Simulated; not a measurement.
# Si4Ca4, HSE06: a self-consistent calculation at fixed positions

Program: an electronic-structure code (development build), plane waves with its own PAW datasets. The cell is strained, with displaced atoms. It was generated, and needn't be a real material.

## Input

Lengths are in Å, energies in eV and positions fractional. Keys for the starting density, mixing and convergence are left out.

```yaml
crystal:
  lattice:
    - [-7.872136, -0.015835, 0.000585]
    - [-0.009295, -4.593545, 0.006296]
    - [0.004243, 2.289369, 5.424833]
  atoms:
    - { symbol: Si, position: [0.390295, 0.076529, 0.140238] }
    - { symbol: Si, position: [0.896479, 0.041089, 0.135543] }
    - { symbol: Si, position: [0.099455, 0.937651, 0.83847] }
    - { symbol: Si, position: [0.617092, 0.941769, 0.871401] }
    - { symbol: Ca, position: [0.405563, 0.404162, 0.740992] }
    - { symbol: Ca, position: [0.903459, 0.323815, 0.709689] }
    - { symbol: Ca, position: [0.122413, 0.608431, 0.29358] }
    - { symbol: Ca, position: [0.626941, 0.599649, 0.315896] }
kpoints:
  mp_grid: { grid: [2, 3, 2], shift: [0, 0, 0] }
magnetization:
  spin_polarized: false
scf:
  occupations: { method: fermi_dirac }
hamiltonian:
  pseudopotentials: { kind: paw }
  xc: hse06
basis:
  ecutwfc: 420
```

## Result

The hybrid ran on the mesh above. Its free energy and density were then corrected to a 3×4×4 mesh, by adding the change that a PBE run showed between the two meshes.

- Free energy: -9818.6741 eV per cell, -1227.3343 eV per atom (its zero depends on the PAW datasets)
- Valence electrons: 56
- k-points at the start of the run: 8
- Spin: not polarised

Electrons near each atom are the smooth valence density's integral over a sphere (radii in Å: Si 1.40, Ca 1.40). The spheres may overlap, only waves up to 11 Å⁻¹ are summed, and the values aren't ionic charges.

| Atom | Electrons |
|---|---|
| Si 1 | 3.30 |
| Si 2 | 3.35 |
| Si 3 | 3.36 |
| Si 4 | 3.36 |
| Ca 5 | 8.44 |
| Ca 6 | 8.48 |
| Ca 7 | 8.43 |
| Ca 8 | 8.42 |

Long-wave Fourier components of the smooth valence density, as its integral over the cell times exp(-iG·r), in electrons:

| h k l | d, Å | Re | Im |
|---|---|---|---|
| 1 0 0 | 7.872 | 0.45 | 0.47 |
| 0 0 1 | 5.428 | -0.72 | 0.87 |
| 1 0 1 | 4.469 | -0.81 | -1.46 |
| 1 0 -1 | 4.468 | -0.55 | -0.92 |
| 0 1 0 | 4.234 | -12.3 | -1.72 |
| 0 1 -1 | 4.226 | -5.87 | -2.89 |
| 2 0 0 | 3.936 | 6.81 | -0.91 |
| 1 1 0 | 3.735 | 3.49 | 0.17 |
| 1 1 -1 | 3.729 | -1.46 | -1.00 |
| 1 -1 0 | 3.723 | 1.27 | 2.39 |
| 1 -1 1 | 3.718 | -3.10 | 0.99 |
| 2 0 1 | 3.187 | -17.5 | 6.50 |
| 2 0 -1 | 3.186 | 17.5 | -1.75 |
| 2 1 0 | 2.888 | 13.7 | -0.65 |

This state isn't known to be the ground state.
